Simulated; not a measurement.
# VCl6Zr, a composed functional: a self-consistent calculation at fixed positions

Program: an electronic-structure code (development build), plane waves with its own PAW datasets. The cell is a known structure type with other elements put in, at an estimated volume. It was generated, and needn't be a real material.

## Input

Lengths are in Å, energies in eV and positions fractional. Keys for the starting density, mixing and convergence are left out.

```yaml
crystal:
  lattice:
    - [0.0, 5.18323578, 5.18323578]
    - [5.18323578, 0.0, 5.18323578]
    - [5.18323578, 5.18323578, 0.0]
  atoms:
    - { symbol: V, position: [0.5, 0.5, 0.5] }
    - { symbol: Cl, position: [0.24318, 0.24318, 0.75682] }
    - { symbol: Cl, position: [0.75682, 0.75682, 0.24318] }
    - { symbol: Cl, position: [0.75682, 0.24318, 0.24318] }
    - { symbol: Cl, position: [0.24318, 0.75682, 0.75682] }
    - { symbol: Cl, position: [0.24318, 0.75682, 0.24318] }
    - { symbol: Cl, position: [0.75682, 0.24318, 0.75682] }
    - { symbol: Zr, position: [0.0, 0.0, 0.0] }
kpoints:
  mp_grid: { grid: [3, 3, 3], shift: [0.0, 0.0, 0.0] }
magnetization:
  spin_polarized: false
scf:
  occupations: { method: fermi_dirac }
  lower_state_search: "off"
hamiltonian:
  pseudopotentials: { kind: paw }
  xc:
    exchange: { pbe: { weight: 1.0, kappa: 0.842, mu: 0.1656 } }
    correlation: pbesol
basis:
  ecutwfc: 420
```

## Result

- Free energy: -13490.9126 eV per cell, -1686.3641 eV per atom (its zero depends on the PAW datasets)
- Energy extrapolated to zero smearing: -13490.7253 eV per cell
- Valence electrons: 67
- k-points at the start of the run: 4
- Spin: not polarised

Electrons near each atom are the smooth valence density's integral over a sphere (radii in Å: V 1.40, Cl 1.28, Zr 1.40). The spheres may overlap, only waves up to 11 Å⁻¹ are summed, and the values aren't ionic charges.

| Atom | Electrons |
|---|---|
| V 1 | 11.50 |
| Cl 2 | 6.20 |
| Cl 3 | 6.20 |
| Cl 4 | 6.20 |
| Cl 5 | 6.20 |
| Cl 6 | 6.20 |
| Cl 7 | 6.20 |
| Zr 8 | 9.84 |

Long-wave Fourier components of the smooth valence density, as its integral over the cell times exp(-iG·r), in electrons:

| h k l | d, Å | Re | Im |
|---|---|---|---|
| 0 0 1 | 5.985 | -0.14 | 0.00 |
| 0 1 0 | 5.985 | -0.14 | 0.00 |
| 1 0 0 | 5.985 | -0.14 | 0.00 |
| 1 1 1 | 5.985 | -0.14 | 0.00 |
| 0 1 1 | 5.183 | 30.5 | 0.00 |
| 1 0 1 | 5.183 | 30.5 | 0.00 |
| 1 1 0 | 5.183 | 30.5 | 0.00 |
| 1 2 1 | 3.665 | 7.45 | 0.00 |
| 2 1 1 | 3.665 | 7.45 | 0.00 |
| 0 1 -1 | 3.665 | 7.45 | 0.00 |
| 1 0 -1 | 3.665 | 7.45 | 0.00 |
| 1 1 2 | 3.665 | 7.45 | 0.00 |
| 1 -1 0 | 3.665 | 7.45 | 0.00 |
| 0 1 2 | 3.126 | -2.75 | 0.00 |

This state isn't known to be the ground state.
